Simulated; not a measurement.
# B6C4Y4, r2SCAN: a self-consistent calculation at fixed positions

Program: an electronic-structure code (development build), plane waves with its own PAW datasets. The cell is disordered. It was generated, and needn't be a real material.

## Input

Lengths are in Å, energies in eV and positions fractional. Keys for the starting density, mixing and convergence are left out.

```yaml
crystal:
  lattice:
    - [6.39976, -0.286426, 0.122524]
    - [-0.011995, 4.768113, -0.699915]
    - [0.939199, -1.432513, 6.261764]
  atoms:
    - { symbol: B, position: [0.934381, 0.336239, 0.372019] }
    - { symbol: B, position: [0.717251, 0.709621, 0.760146] }
    - { symbol: C, position: [0.390113, 0.236921, 0.454892] }
    - { symbol: C, position: [0.428664, 0.72717, 0.778946] }
    - { symbol: C, position: [0.300186, 0.061938, 0.974731] }
    - { symbol: C, position: [0.63142, 0.326331, 0.640893] }
    - { symbol: B, position: [0.191701, 0.118203, 0.268172] }
    - { symbol: B, position: [0.371039, 0.301313, 0.801253] }
    - { symbol: B, position: [0.186886, 0.439294, 0.078145] }
    - { symbol: B, position: [0.5427, 0.618616, 0.025685] }
    - { symbol: "Y", position: [0.991433, 0.343544, 0.751934] }
    - { symbol: "Y", position: [0.256254, 0.744525, 0.468331] }
    - { symbol: "Y", position: [0.647766, 0.171486, 0.106166] }
    - { symbol: "Y", position: [0.770919, 0.821264, 0.402172] }
kpoints:
  mp_grid: { grid: [3, 4, 3], shift: [0.5, 0.0, 0.5] }
magnetization:
  spin_polarized: false
scf:
  occupations: { method: fermi_dirac }
  lower_state_search: "off"
hamiltonian:
  pseudopotentials: { kind: paw }
  xc: r2scan
basis:
  ecutwfc: 500
```

## Result

- Free energy: -17371.7208 eV per cell, -1240.8372 eV per atom (its zero depends on the PAW datasets)
- Energy extrapolated to zero smearing: -17371.6193 eV per cell
- Valence electrons: 78
- k-points at the start of the run: 19
- Spin: not polarised

Electrons near each atom are the smooth valence density's integral over a sphere (radii in Å: B 1.15, C 1.06, Y 1.40). The spheres may overlap, only waves up to 11 Å⁻¹ are summed, and the values aren't ionic charges.

| Atom | Electrons |
|---|---|
| B 1 | 2.72 |
| B 2 | 2.89 |
| C 3 | 3.60 |
| C 4 | 3.59 |
| C 5 | 3.76 |
| C 6 | 3.63 |
| B 7 | 2.76 |
| B 8 | 2.86 |
| B 9 | 2.68 |
| B 10 | 2.58 |
| Y 11 | 9.07 |
| Y 12 | 9.08 |
| Y 13 | 9.08 |
| Y 14 | 9.04 |

Long-wave Fourier components of the smooth valence density, as its integral over the cell times exp(-iG·r), in electrons:

| h k l | d, Å | Re | Im |
|---|---|---|---|
| 1 0 0 | 6.310 | -5.44 | 0.78 |
| 0 0 1 | 5.975 | -6.83 | 1.10 |
| 1 0 1 | 4.751 | -2.37 | 3.53 |
| 0 1 0 | 4.498 | -0.64 | -5.08 |
| 0 1 -1 | 4.431 | -1.98 | -2.23 |
| 1 0 -1 | 4.018 | -7.08 | -0.46 |
| 1 -1 1 | 3.829 | -5.38 | -1.33 |
| 1 1 0 | 3.687 | -2.70 | -0.71 |
| 1 -1 0 | 3.639 | -5.76 | 3.68 |
| 1 1 -1 | 3.452 | -11.3 | -1.18 |
| 2 0 0 | 3.155 | -8.59 | -0.30 |
| 0 1 1 | 3.102 | 3.15 | -16.0 |
| 0 1 -2 | 3.036 | 15.3 | 4.59 |
| 2 0 1 | 3.004 | 2.22 | 3.29 |

This state isn't known to be the ground state.
